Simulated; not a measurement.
# Nb4Ni4P4, r2SCAN: a self-consistent calculation at fixed positions

Program: an electronic-structure code (development build), plane waves with its own PAW datasets. The cell is a crystal's, with a point defect. It was generated, and needn't be a real material.

## Input

Lengths are in Å, energies in eV and positions fractional. Keys for the starting density, mixing and convergence are left out.

```yaml
crystal:
  lattice:
    - [0.000448, 0.012483, 3.511525]
    - [4.879897, -4.964622, 1.738807]
    - [4.963434, 5.048608, -1.737544]
  atoms:
    - { symbol: Nb, position: [0.481201, 0.998234, 0.981985] }
    - { symbol: Nb, position: [0.124756, 0.0679, 0.314629] }
    - { symbol: Nb, position: [0.816678, 0.941657, 0.672845] }
    - { symbol: Nb, position: [0.820003, 0.31542, 0.933819] }
    - { symbol: Ni, position: [0.401114, 0.699174, 0.471552] }
    - { symbol: Ni, position: [0.064994, 0.527688, 0.703947] }
    - { symbol: Ni, position: [0.642954, 0.29251, 0.523666] }
    - { symbol: Ni, position: [0.906054, 0.491375, 0.304469] }
    - { symbol: P, position: [0.236943, 0.202897, 0.660781] }
    - { symbol: P, position: [0.466353, 0.316018, 0.197934] }
    - { symbol: P, position: [0.716252, 0.800045, 0.312081] }
    - { symbol: P, position: [0.545773, 0.681784, 0.802745] }
kpoints:
  mp_grid: { grid: [5, 3, 3], shift: [0.5, 0.0, 0.5] }
magnetization:
  spin_polarized: false
scf:
  occupations: { method: fermi_dirac }
  lower_state_search: "off"
hamiltonian:
  pseudopotentials: { kind: paw }
  xc: r2scan
basis:
  ecutwfc: 500
```

## Result

- Free energy: -44680.4740 eV per cell, -3723.3728 eV per atom (its zero depends on the PAW datasets)
- Energy extrapolated to zero smearing: -44680.3487 eV per cell
- Valence electrons: 144
- k-points at the start of the run: 23
- Spin: not polarised

Electrons near each atom are the smooth valence density's integral over a sphere (radii in Å: Nb 1.40, Ni 1.38, P 1.39). The spheres may overlap, only waves up to 11 Å⁻¹ are summed, and the values aren't ionic charges.

| Atom | Electrons |
|---|---|
| Nb 1 | 11.53 |
| Nb 2 | 11.48 |
| Nb 3 | 11.53 |
| Nb 4 | 11.38 |
| Ni 5 | 18.20 |
| Ni 6 | 18.19 |
| Ni 7 | 18.41 |
| Ni 8 | 18.09 |
| P 9 | 5.61 |
| P 10 | 5.20 |
| P 11 | 5.28 |
| P 12 | 5.11 |

Long-wave Fourier components of the smooth valence density, as the integral over the cell of the density times exp(-iG·r), in electrons:

| h k l | d, Å | Re | Im |
|---|---|---|---|
| 0 0 1 | 7.083 | -33.2 | 4.93 |
| 0 1 0 | 6.964 | -16.7 | -9.12 |
| 0 1 -1 | 5.012 | 17.5 | -7.50 |
| 0 1 1 | 4.921 | 13.8 | -8.44 |
| 0 0 2 | 3.542 | 0.81 | 8.55 |
| 0 2 0 | 3.482 | 10.6 | 0.42 |
| 1 0 0 | 3.321 | 4.09 | 12.7 |
| 1 1 0 | 3.308 | -1.52 | -10.2 |
| 1 0 -1 | 3.307 | 4.37 | -0.39 |
| 1 1 -1 | 3.307 | 4.76 | -1.46 |
| 0 1 -2 | 3.180 | 15.2 | -3.15 |
| 0 2 -1 | 3.148 | 16.5 | 7.69 |
| 0 1 2 | 3.134 | 9.18 | -9.20 |
| 0 2 1 | 3.103 | 10.3 | 5.85 |

This state isn't known to be the ground state. Spin polarisation was switched off, and a magnetic state may lie much lower.
